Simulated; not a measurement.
# Tl3Se3As, PBE: a self-consistent calculation at fixed positions

Program: an electronic-structure code (development build), plane waves with its own PAW datasets. The cell matches entry 1527527 of the Crystallography Open Database, at 1.011 times its volume per atom.

## Input

Lengths are in Å, energies in eV and positions fractional. Keys for the starting density, mixing and convergence are left out.

```yaml
crystal:
  lattice:
    - [4.953317, 2.859795, 2.373447]
    - [-4.953317, 2.859795, 2.373447]
    - [0.0, -5.719601, 2.373447]
  atoms:
    - { symbol: Tl, position: [0.2052, 0.2052, 0.5896] }
    - { symbol: Tl, position: [0.5896, 0.2052, 0.2052] }
    - { symbol: Tl, position: [0.2052, 0.5896, 0.2052] }
    - { symbol: Se, position: [0.6532, 0.6532, 0.0376] }
    - { symbol: Se, position: [0.0376, 0.6532, 0.6532] }
    - { symbol: Se, position: [0.6532, 0.0376, 0.6532] }
    - { symbol: As, position: [0.745, 0.745, 0.745] }
kpoints:
  mp_grid: { grid: [4, 4, 4], shift: [0.0, 0.0, 0.0] }
magnetization:
  spin_polarized: false
scf:
  occupations: { method: fermi_dirac }
  lower_state_search: "off"
hamiltonian:
  pseudopotentials: { kind: paw }
  xc: pbe
basis:
  ecutwfc: 420
```

## Result

- Free energy: -55596.0591 eV per cell, -7942.2942 eV per atom (its zero depends on the PAW datasets)
- Energy extrapolated to zero smearing: -55596.0268 eV per cell
- Valence electrons: 102
- k-points at the start of the run: 13
- Spin: not polarised

Electrons near each atom are the smooth valence density's integral over a sphere (radii in Å: Tl 1.40, Se 1.40, As 1.40). The spheres may overlap, only waves up to 11 Å⁻¹ are summed, and the values aren't ionic charges.

| Atom | Electrons |
|---|---|
| Tl 1 | 11.17 |
| Tl 2 | 11.17 |
| Tl 3 | 11.17 |
| Se 4 | 15.08 |
| Se 5 | 15.08 |
| Se 6 | 15.08 |
| As 7 | 14.52 |

Long-wave Fourier components of the smooth valence density, as its integral over the cell times exp(-iG·r), in electrons:

| h k l | d, Å | Re | Im |
|---|---|---|---|
| 0 0 1 | 5.479 | -5.85 | 18.3 |
| 1 0 0 | 5.479 | -5.85 | 18.3 |
| 0 1 0 | 5.479 | -5.85 | 18.3 |
| 0 1 -1 | 4.953 | 0.85 | 0.00 |
| 1 0 -1 | 4.953 | 0.85 | 0.00 |
| 1 -1 0 | 4.953 | 0.85 | 0.00 |
| 1 1 -1 | 3.674 | 11.4 | 9.68 |
| 1 -1 1 | 3.674 | 11.4 | 9.68 |
| 1 -1 -1 | 3.674 | 11.4 | -9.68 |
| 1 0 1 | 3.288 | -25.0 | 20.4 |
| 0 1 1 | 3.288 | -25.0 | 20.4 |
| 1 1 0 | 3.288 | -25.0 | 20.4 |
| 0 1 -2 | 2.951 | -5.81 | -3.57 |
| 0 2 -1 | 2.951 | -5.81 | 3.57 |

This state isn't known to be the ground state.
